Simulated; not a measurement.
# As4Cd4Ca2, PBE: a self-consistent calculation at fixed positions

Program: an electronic-structure code (development build), plane waves with its own PAW datasets. The cell is strained, with displaced atoms. It was generated, and needn't be a real material.

## Input

Lengths are in Å, energies in eV and positions fractional. Keys for the starting density, mixing and convergence are left out.

```yaml
crystal:
  lattice:
    - [6.29062, 3.729113, 0.100452]
    - [-2.15649, 3.832373, 0.040353]
    - [0.049163, 0.104618, 7.114897]
  atoms:
    - { symbol: As, position: [0.192589, 0.497639, 0.261302] }
    - { symbol: As, position: [0.638674, 0.027071, 0.231361] }
    - { symbol: As, position: [0.312366, 0.005251, 0.748661] }
    - { symbol: As, position: [0.813908, 0.445675, 0.71989] }
    - { symbol: Cd, position: [0.220318, 0.45234, 0.654694] }
    - { symbol: Cd, position: [0.641194, 0.997052, 0.586383] }
    - { symbol: Cd, position: [0.392433, 0.004636, 0.390029] }
    - { symbol: Cd, position: [0.843424, 0.459472, 0.364446] }
    - { symbol: Ca, position: [0.978882, 0.978173, 0.976622] }
    - { symbol: Ca, position: [0.489602, 0.456797, 0.001484] }
kpoints:
  mp_grid: { grid: [3, 4, 3], shift: [0.0, 0.0, 0.0] }
magnetization:
  spin_polarized: false
scf:
  occupations: { method: fermi_dirac }
  lower_state_search: "off"
hamiltonian:
  pseudopotentials: { kind: paw }
  xc: pbe
basis:
  ecutwfc: 420
```

## Result

- Free energy: -56076.3114 eV per cell, -5607.6311 eV per atom (its zero depends on the PAW datasets)
- Energy extrapolated to zero smearing: -56076.3052 eV per cell
- Valence electrons: 160
- k-points at the start of the run: 19
- Spin: not polarised

Electrons near each atom are the smooth valence density's integral over a sphere (radii in Å: As 1.40, Cd 1.40, Ca 1.40). The spheres may overlap, only waves up to 11 Å⁻¹ are summed, and the values aren't ionic charges.

| Atom | Electrons |
|---|---|
| As 1 | 14.12 |
| As 2 | 14.71 |
| As 3 | 14.60 |
| As 4 | 14.19 |
| Cd 5 | 19.06 |
| Cd 6 | 19.10 |
| Cd 7 | 19.39 |
| Cd 8 | 18.85 |
| Ca 9 | 8.37 |
| Ca 10 | 8.52 |

Long-wave Fourier components of the smooth valence density, as its integral over the cell times exp(-iG·r), in electrons:

| h k l | d, Å | Re | Im |
|---|---|---|---|
| 1 0 0 | 7.309 | -16.4 | -1.84 |
| 0 0 1 | 7.112 | -37.2 | 0.16 |
| 1 0 1 | 5.167 | 17.8 | 0.69 |
| 1 0 -1 | 5.030 | 0.32 | -5.98 |
| 0 1 0 | 4.396 | 1.93 | -16.9 |
| 1 1 0 | 3.804 | -37.3 | 4.17 |
| 0 1 1 | 3.770 | -0.41 | 4.11 |
| 1 -1 0 | 3.731 | -42.1 | 4.66 |
| 0 1 -1 | 3.709 | -5.02 | 5.40 |
| 2 0 0 | 3.655 | -33.4 | 8.33 |
| 0 0 2 | 3.556 | -28.9 | -1.28 |
| 1 1 1 | 3.397 | 43.2 | 10.9 |
| 1 1 -1 | 3.314 | 27.0 | -0.37 |
| 1 -1 -1 | 3.306 | 30.3 | -17.2 |

This state isn't known to be the ground state.
